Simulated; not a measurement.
# F6MgPd, PBEsol with spin-orbit coupling: a self-consistent calculation at fixed positions

Program: an electronic-structure code (development build), plane waves with its own PAW datasets. The cell matches entry 1537398 of the Crystallography Open Database, at 0.983 times its volume per atom.

## Input

Lengths are in Å, energies in eV and positions fractional. Keys for the starting density, mixing and convergence are left out.

```yaml
crystal:
  lattice:
    - [2.47613784, 1.42959669, 4.46831504]
    - [-2.47613784, 1.42959669, 4.46831504]
    - [0.0, -2.85919338, 4.46831504]
  atoms:
    - { symbol: F, position: [0.244, 0.624, 0.907] }
    - { symbol: F, position: [0.907, 0.244, 0.624] }
    - { symbol: F, position: [0.624, 0.907, 0.244] }
    - { symbol: F, position: [0.756, 0.376, 0.093] }
    - { symbol: F, position: [0.093, 0.756, 0.376] }
    - { symbol: F, position: [0.376, 0.093, 0.756] }
    - { symbol: Mg, position: [0.5, 0.5, 0.5] }
    - { symbol: Pd, position: [0.0, 0.0, 0.0], spin: 1, spin_axis: [-0.76072, -0.18955, -0.62079] }
kpoints:
  mp_grid: { grid: [5, 5, 5], shift: [0.0, 0.0, 0.0] }
magnetization:
  noncollinear: true
  spin_orbit: true
scf:
  occupations: { method: fermi_dirac }
hamiltonian:
  pseudopotentials: { kind: paw_fr }
  xc: pbesol
total_charge: -2
basis:
  ecutwfc: 420
```

## Result

- Free energy: -13607.6897 eV per cell, -1700.9612 eV per atom (its zero depends on the PAW datasets)
- Energy extrapolated to zero smearing: -13607.6843 eV per cell
- Valence electrons: 72
- k-points at the start of the run: 63
- Spin: spinor wavefunctions
- Total spin moment of the cell: about (-1.5, -0.4, -1.2) μB

Electrons near each atom are the smooth valence density's integral over a sphere (radii in Å: F 0.96, Mg 1.40, Pd 1.40). The spheres may overlap, only waves up to 11 Å⁻¹ are summed, and the values aren't ionic charges. The spin moments are the program's own, under a smooth weight round each atom that overlaps its neighbours', so an atom can show some of a neighbour's spin and they needn't add up to the total.

| Atom | Electrons | Spin moment (x, y, z), μB |
|---|---|---|
| F 1 | 6.87 | -0.15, -0.04, -0.12 |
| F 2 | 6.87 | -0.15, -0.04, -0.12 |
| F 3 | 6.87 | -0.15, -0.04, -0.12 |
| F 4 | 6.87 | -0.15, -0.04, -0.12 |
| F 5 | 6.87 | -0.15, -0.04, -0.12 |
| F 6 | 6.87 | -0.15, -0.04, -0.12 |
| Mg 7 | 9.65 | -0.04, -0.01, -0.04 |
| Pd 8 | 19.57 | -0.96, -0.24, -0.79 |

Long-wave Fourier components of the smooth valence density, as its integral over the cell times exp(-iG·r), in electrons:

| h k l | d, Å | Re | Im |
|---|---|---|---|
| 1 1 1 | 4.468 | 12.3 | 0.00 |
| 0 1 0 | 4.085 | 7.99 | 0.00 |
| 1 0 0 | 4.085 | 7.99 | 0.00 |
| 0 0 1 | 4.085 | 7.99 | 0.00 |
| 0 1 1 | 3.612 | 23.9 | 0.00 |
| 1 0 1 | 3.612 | 23.9 | 0.00 |
| 1 1 0 | 3.612 | 23.9 | 0.00 |
| 1 2 1 | 2.641 | 14.8 | 0.00 |
| 2 1 1 | 2.641 | 14.8 | 0.00 |
| 1 1 2 | 2.641 | 14.8 | 0.00 |
| 1 -1 0 | 2.476 | 2.14 | 0.00 |
| 0 1 -1 | 2.476 | 2.14 | 0.00 |
| 1 0 -1 | 2.476 | 2.14 | 0.00 |
| 1 2 2 | 2.273 | 2.05 | 0.00 |

This state isn't known to be the ground state.
